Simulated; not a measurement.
# Y4Re2Si4C2, a composed functional: a self-consistent calculation at fixed positions

Program: an electronic-structure code (development build), plane waves with its own PAW datasets. The cell is a known structure type with other elements put in, then strained and with its atoms displaced. It was generated, and needn't be a real material.

## Input

Lengths are in Å, energies in eV and positions fractional. Keys for the starting density, mixing and convergence are left out.

```yaml
crystal:
  lattice:
    - [6.926302, -0.18167, 0.106847]
    - [-0.18167, 7.035947, -0.115517]
    - [0.064488, -0.069721, 4.31371]
  atoms:
    - { symbol: "Y", position: [0.163308, 0.682668, 0.485595] }
    - { symbol: "Y", position: [0.300661, 0.180989, 0.479007] }
    - { symbol: "Y", position: [0.844852, 0.306592, 0.543044] }
    - { symbol: "Y", position: [0.685373, 0.841381, 0.528189] }
    - { symbol: Re, position: [0.966553, 0.986547, 0.047709] }
    - { symbol: Re, position: [0.450179, 0.47876, 0.954828] }
    - { symbol: Si, position: [0.613829, 0.12911, 0.970243] }
    - { symbol: Si, position: [0.868375, 0.632693, 0.917401] }
    - { symbol: Si, position: [0.375341, 0.845505, 0.014469] }
    - { symbol: Si, position: [0.094323, 0.379632, 0.053916] }
    - { symbol: C, position: [0.987963, 0.95459, 0.48937] }
    - { symbol: C, position: [0.508006, 0.519039, 0.541224] }
kpoints:
  mp_grid: { grid: [3, 3, 4], shift: [0.0, 0.0, 0.0] }
magnetization:
  spin_polarized: false
scf:
  occupations: { method: fermi_dirac }
  lower_state_search: "off"
hamiltonian:
  pseudopotentials: { kind: paw }
  xc: { exchange: { rpbe: 0.56, rpw86: 0.44 }, correlation: pbe }
basis:
  ecutwfc: 420
```

## Result

- Free energy: -40374.3322 eV per cell, -3364.5277 eV per atom (its zero depends on the PAW datasets)
- Energy extrapolated to zero smearing: -40374.2488 eV per cell
- Valence electrons: 98
- k-points at the start of the run: 19
- Spin: not polarised

Electrons near each atom are the smooth valence density's integral over a sphere (radii in Å: Y 1.40, Re 1.40, Si 1.40, C 1.06). The spheres may overlap, only waves up to 11 Å⁻¹ are summed, and the values aren't ionic charges.

| Atom | Electrons |
|---|---|
| Y 1 | 9.13 |
| Y 2 | 8.95 |
| Y 3 | 9.08 |
| Y 4 | 9.20 |
| Re 5 | 13.73 |
| Re 6 | 13.83 |
| Si 7 | 3.45 |
| Si 8 | 3.48 |
| Si 9 | 3.39 |
| Si 10 | 3.60 |
| C 11 | 3.96 |
| C 12 | 3.84 |

Long-wave Fourier components of the smooth valence density, as its integral over the cell times exp(-iG·r), in electrons:

| h k l | d, Å | Re | Im |
|---|---|---|---|
| 0 1 0 | 7.026 | 1.41 | 0.46 |
| 1 0 0 | 6.917 | 3.99 | -1.00 |
| 1 -1 0 | 5.061 | 19.2 | 5.58 |
| 1 1 0 | 4.808 | 16.8 | 9.25 |
| 0 0 1 | 4.311 | -5.76 | 2.68 |
| 0 1 -1 | 3.727 | -1.77 | 5.76 |
| 1 0 1 | 3.707 | -6.18 | -6.75 |
| 0 1 1 | 3.624 | -1.04 | -7.77 |
| 1 0 -1 | 3.611 | 1.28 | 5.27 |
| 0 2 0 | 3.513 | 7.41 | 5.30 |
| 2 0 0 | 3.459 | 7.95 | 9.08 |
| 1 -1 1 | 3.355 | 12.3 | 1.17 |
| 1 -1 -1 | 3.213 | 13.5 | 2.30 |
| 1 1 -1 | 3.211 | 12.7 | 4.62 |

This state isn't known to be the ground state.
